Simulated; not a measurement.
# W2Mg2, PBE: a self-consistent calculation at fixed positions

Program: an electronic-structure code (development build), plane waves with its own PAW datasets. The cell is strained, with displaced atoms. It was generated, and needn't be a real material.

## Input

Lengths are in Å, energies in eV and positions fractional. Keys for the starting density, mixing and convergence are left out.

```yaml
crystal:
  lattice:
    - [4.469672, 0.006901, 0.041359]
    - [0.008347, 5.519029, 0.103796]
    - [0.070546, 0.090266, 4.792976]
  atoms:
    - { symbol: W, position: [0.061095, 0.230954, 0.295023] }
    - { symbol: W, position: [0.046603, 0.832648, 0.847736] }
    - { symbol: Mg, position: [0.535939, 0.646778, 0.282917] }
    - { symbol: Mg, position: [0.557502, 0.300634, 0.776678] }
kpoints:
  mp_grid: { grid: [4, 3, 4], shift: [0.0, 0.0, 0.0] }
magnetization:
  spin_polarized: true
scf:
  occupations: { method: fermi_dirac }
hamiltonian:
  pseudopotentials: { kind: paw }
  xc: pbe
basis:
  ecutwfc: 420
```

## Result

- Free energy: -24608.5857 eV per cell, -6152.1464 eV per atom (its zero depends on the PAW datasets)
- Energy extrapolated to zero smearing: -24608.5082 eV per cell
- Valence electrons: 48
- k-points at the start of the run: 26
- Spin: collinear
- Total spin moment of the cell: about 0.5 μB

Electrons near each atom are the smooth valence density's integral over a sphere (radii in Å: W 1.40, Mg 1.40). The spheres may overlap, only waves up to 11 Å⁻¹ are summed, and the values aren't ionic charges. The spin moments are the program's own, from other spheres that don't overlap.

| Atom | Electrons | Spin moment, μB |
|---|---|---|
| W 1 | 11.83 | -1.99 |
| W 2 | 11.82 | 2.29 |
| Mg 3 | 8.77 | 0.02 |
| Mg 4 | 8.74 | 0.01 |

Long-wave Fourier components of the smooth valence density, as its integral over the cell times exp(-iG·r), in electrons:

| h k l | d, Å | Re | Im |
|---|---|---|---|
| 0 1 0 | 5.516 | -0.98 | -2.79 |
| 0 0 1 | 4.790 | 2.86 | -1.50 |
| 1 0 0 | 4.469 | 3.50 | -2.02 |
| 0 1 1 | 3.686 | 1.33 | 9.21 |
| 0 1 -1 | 3.551 | 3.93 | -0.41 |
| 1 1 0 | 3.476 | 11.8 | -3.34 |
| 1 -1 0 | 3.468 | 11.4 | -3.53 |
| 1 0 1 | 3.307 | 0.76 | -1.04 |
| 1 0 -1 | 3.229 | 4.55 | 0.19 |
| 1 1 1 | 2.872 | -18.1 | 13.9 |
| 1 -1 -1 | 2.816 | -23.0 | -0.09 |
| 1 -1 1 | 2.802 | 20.7 | -14.6 |
| 1 1 -1 | 2.758 | 24.2 | -0.50 |
| 0 2 0 | 2.758 | -16.8 | 1.59 |

This state isn't known to be the ground state.
